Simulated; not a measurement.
# Hf4, LDA with spin-orbit coupling: a self-consistent calculation at fixed positions

Program: an electronic-structure code (development build), plane waves with its own PAW datasets. The cell is strained, with displaced atoms. It was generated, and needn't be a real material.

## Input

Lengths are in Å, energies in eV and positions fractional. Keys for the starting density, mixing and convergence are left out.

```yaml
crystal:
  lattice:
    - [-1.711914, 1.894241, 5.45487]
    - [3.650601, 0.021655, 3.704952]
    - [-0.007638, 3.692964, 0.029293]
  atoms:
    - { symbol: Hf, position: [0.980429, 0.036486, 0.009659] }
    - { symbol: Hf, position: [0.033691, 0.452448, 0.553705] }
    - { symbol: Hf, position: [0.542412, 0.131368, 0.867227] }
    - { symbol: Hf, position: [0.582611, 0.686086, 0.277017] }
kpoints:
  mp_grid: { grid: [4, 4, 5], shift: [0.0, 0.5, 0.0] }
magnetization:
  noncollinear: true
  spin_orbit: true
scf:
  occupations: { method: methfessel_paxton, width: 0.0737 }
hamiltonian:
  pseudopotentials: { kind: paw_fr }
  xc: lda
basis:
  ecutwfc: 420
```

## Result

- Free energy: -61976.4301 eV per cell, -15494.1075 eV per atom (its zero depends on the PAW datasets)
- Energy extrapolated to zero smearing: -61976.4300 eV per cell
- Valence electrons: 104
- k-points at the start of the run: 40
- Spin: spinor wavefunctions, with every site's spin moment under 0.01 μB

Electrons near each atom are the smooth valence density's integral over a sphere (radii in Å: Hf 1.40). The spheres may overlap, only waves up to 11 Å⁻¹ are summed, and the values aren't ionic charges.

| Atom | Electrons |
|---|---|
| Hf 1 | 24.05 |
| Hf 2 | 24.04 |
| Hf 3 | 24.12 |
| Hf 4 | 24.04 |

Long-wave Fourier components of the smooth valence density, as its integral over the cell times exp(-iG·r), in electrons:

| h k l | d, Å | Re | Im |
|---|---|---|---|
| 1 0 0 | 5.035 | 3.05 | 15.0 |
| 1 1 0 | 4.649 | -12.6 | -6.50 |
| 0 1 0 | 4.593 | 6.62 | -7.25 |
| 1 0 1 | 3.483 | -1.19 | 15.6 |
| 0 0 1 | 3.451 | 10.6 | 0.50 |
| 1 1 1 | 3.022 | 0.48 | 2.08 |
| 0 1 -1 | 2.999 | 15.0 | -19.3 |
| 2 1 0 | 2.840 | 13.6 | -0.58 |
| 1 -1 0 | 2.801 | 0.23 | 15.0 |
| 2 1 1 | 2.615 | 54.2 | -26.9 |
| 1 2 0 | 2.600 | 49.5 | 19.8 |
| 1 -1 1 | 2.580 | 29.5 | -36.2 |
| 1 1 -1 | 2.573 | 50.5 | 21.0 |
| 0 1 1 | 2.568 | 60.8 | -1.34 |

This state isn't known to be the ground state.
